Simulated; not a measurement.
# Lu2Cu10, a composed functional: a self-consistent calculation at fixed positions

Program: an electronic-structure code (development build), plane waves with its own PAW datasets. The cell is disordered. It was generated, and needn't be a real material.

## Input

Lengths are in Å, energies in eV and positions fractional. Keys for the starting density, mixing and convergence are left out.

```yaml
crystal:
  lattice:
    - [5.493669, -0.33525, -0.318687]
    - [1.08498, 5.545817, -1.30147]
    - [-0.537313, -1.151443, 6.154708]
  atoms:
    - { symbol: Lu, position: [0.945268, 0.129863, 0.196522] }
    - { symbol: Lu, position: [0.499486, 0.318689, 0.813134] }
    - { symbol: Cu, position: [0.729855, 0.870854, 0.767034] }
    - { symbol: Cu, position: [0.783346, 0.584313, 0.188169] }
    - { symbol: Cu, position: [0.041458, 0.645364, 0.915737] }
    - { symbol: Cu, position: [0.640149, 0.463559, 0.497034] }
    - { symbol: Cu, position: [0.037669, 0.874913, 0.46762] }
    - { symbol: Cu, position: [0.224717, 0.459679, 0.172578] }
    - { symbol: Cu, position: [0.991453, 0.2209, 0.823435] }
    - { symbol: Cu, position: [0.219765, 0.542937, 0.566986] }
    - { symbol: Cu, position: [0.35746, 0.991601, 0.966707] }
    - { symbol: Cu, position: [0.464383, 0.8335, 0.426483] }
kpoints:
  mp_grid: { grid: [4, 4, 3], shift: [0.5, 0.0, 0.5] }
magnetization:
  spin_polarized: false
scf:
  occupations: { method: cold, width: 0.2073 }
  lower_state_search: "off"
hamiltonian:
  pseudopotentials: { kind: paw }
  xc: { exchange: { pbe: 0.79, b88: 0.21 }, correlation: pbesol }
basis:
  ecutwfc: 420
```

## Result

- Free energy: -95827.7411 eV per cell, -7985.6451 eV per atom (its zero depends on the PAW datasets)
- Energy extrapolated to zero smearing: -95827.7363 eV per cell
- Valence electrons: 240
- k-points at the start of the run: 24
- Spin: not polarised

Electrons near each atom are the smooth valence density's integral over a sphere (radii in Å: Lu 1.40, Cu 1.40). The spheres may overlap, only waves up to 11 Å⁻¹ are summed, and the values aren't ionic charges.

| Atom | Electrons |
|---|---|
| Lu 1 | 23.12 |
| Lu 2 | 23.10 |
| Cu 3 | 18.84 |
| Cu 4 | 18.81 |
| Cu 5 | 18.85 |
| Cu 6 | 18.67 |
| Cu 7 | 18.77 |
| Cu 8 | 18.95 |
| Cu 9 | 18.90 |
| Cu 10 | 18.75 |
| Cu 11 | 18.54 |
| Cu 12 | 18.63 |

Long-wave Fourier components of the smooth valence density, as the integral over the cell of the density times exp(-iG·r), in electrons:

| h k l | d, Å | Re | Im |
|---|---|---|---|
| 0 0 1 | 5.710 | 6.25 | 8.91 |
| 1 0 0 | 5.440 | 18.3 | -4.37 |
| 0 1 0 | 5.262 | -16.7 | 6.94 |
| 0 1 -1 | 4.990 | 0.37 | -36.7 |
| 1 0 -1 | 4.107 | 18.8 | 13.6 |
| 1 1 -1 | 4.016 | -0.57 | 9.37 |
| 1 1 0 | 3.980 | 6.57 | 6.77 |
| 1 0 1 | 3.790 | 16.7 | -21.2 |
| 1 -1 0 | 3.611 | 8.49 | 5.50 |
| 1 -1 1 | 3.412 | -0.41 | -8.83 |
| 0 1 1 | 3.272 | 18.2 | -19.8 |
| 0 1 -2 | 3.078 | 7.57 | 8.38 |
| 0 2 -1 | 2.864 | 15.3 | -7.88 |
| 1 1 -2 | 2.861 | 4.05 | -9.31 |

This state isn't known to be the ground state.
